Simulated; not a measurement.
# AsCa, PBEsol: a self-consistent calculation at fixed positions

Program: an electronic-structure code (development build), plane waves with its own PAW datasets. The system is an isolated atom, molecule or cluster in a periodic box.

## Input

Lengths are in Å, energies in eV and positions fractional. Keys for the starting density, mixing and convergence are left out.

```yaml
crystal:
  lattice:
    - [13.409455, 0.0, 0.0]
    - [0.0, 9.443749, 0.0]
    - [0.0, 0.0, 12.800597]
  atoms:
    - { symbol: As, position: [0.423196, 0.614196, 0.369262] }
    - { symbol: Ca, position: [0.284728, 0.722624, 0.564341] }
kpoints:
  mp_grid: { grid: [1, 1, 1], shift: [0.0, 0.0, 0.0] }
magnetization:
  spin_polarized: false
scf:
  occupations: { method: gaussian, width: 0.0201 }
  lower_state_search: "off"
hamiltonian:
  pseudopotentials: { kind: paw }
  xc: pbesol
basis:
  ecutwfc: 420
```

## Result

- Free energy: -6601.8276 eV per cell, -3300.9138 eV per atom (its zero depends on the PAW datasets)
- Energy extrapolated to zero smearing: -6601.8186 eV per cell
- Valence electrons: 25
- k-points at the start of the run: 1
- Spin: not polarised

Electrons near each atom are the smooth valence density's integral over a sphere (radii in Å: As 1.40, Ca 1.40). The spheres may overlap, only waves up to 11 Å⁻¹ are summed, and the values aren't ionic charges.

| Atom | Electrons |
|---|---|
| As 1 | 13.56 |
| Ca 2 | 8.27 |

Long-wave Fourier components of the smooth valence density, as its integral over the cell times exp(-iG·r), in electrons:

| h k l | d, Å | Re | Im |
|---|---|---|---|
| 1 0 0 | 13.409 | -15.3 | -15.9 |
| 0 0 1 | 12.801 | -18.7 | -7.48 |
| 0 1 0 | 9.444 | -12.5 | 18.3 |
| 1 0 1 | 9.259 | 8.96 | 21.2 |
| 1 0 -1 | 9.259 | 12.4 | 3.83 |
| 1 1 0 | 7.721 | 22.3 | -3.67 |
| 1 -1 0 | 7.721 | -2.73 | 16.6 |
| 0 1 1 | 7.599 | 12.3 | -6.86 |
| 0 1 -1 | 7.599 | 5.10 | -21.3 |
| 2 0 0 | 6.705 | 0.38 | 15.0 |
| 1 1 1 | 6.612 | -18.9 | -4.06 |
| 1 1 -1 | 6.612 | -14.6 | 9.14 |
| 1 -1 1 | 6.612 | 11.8 | -18.3 |
| 1 -1 -1 | 6.612 | -4.73 | -5.33 |

This state isn't known to be the ground state.
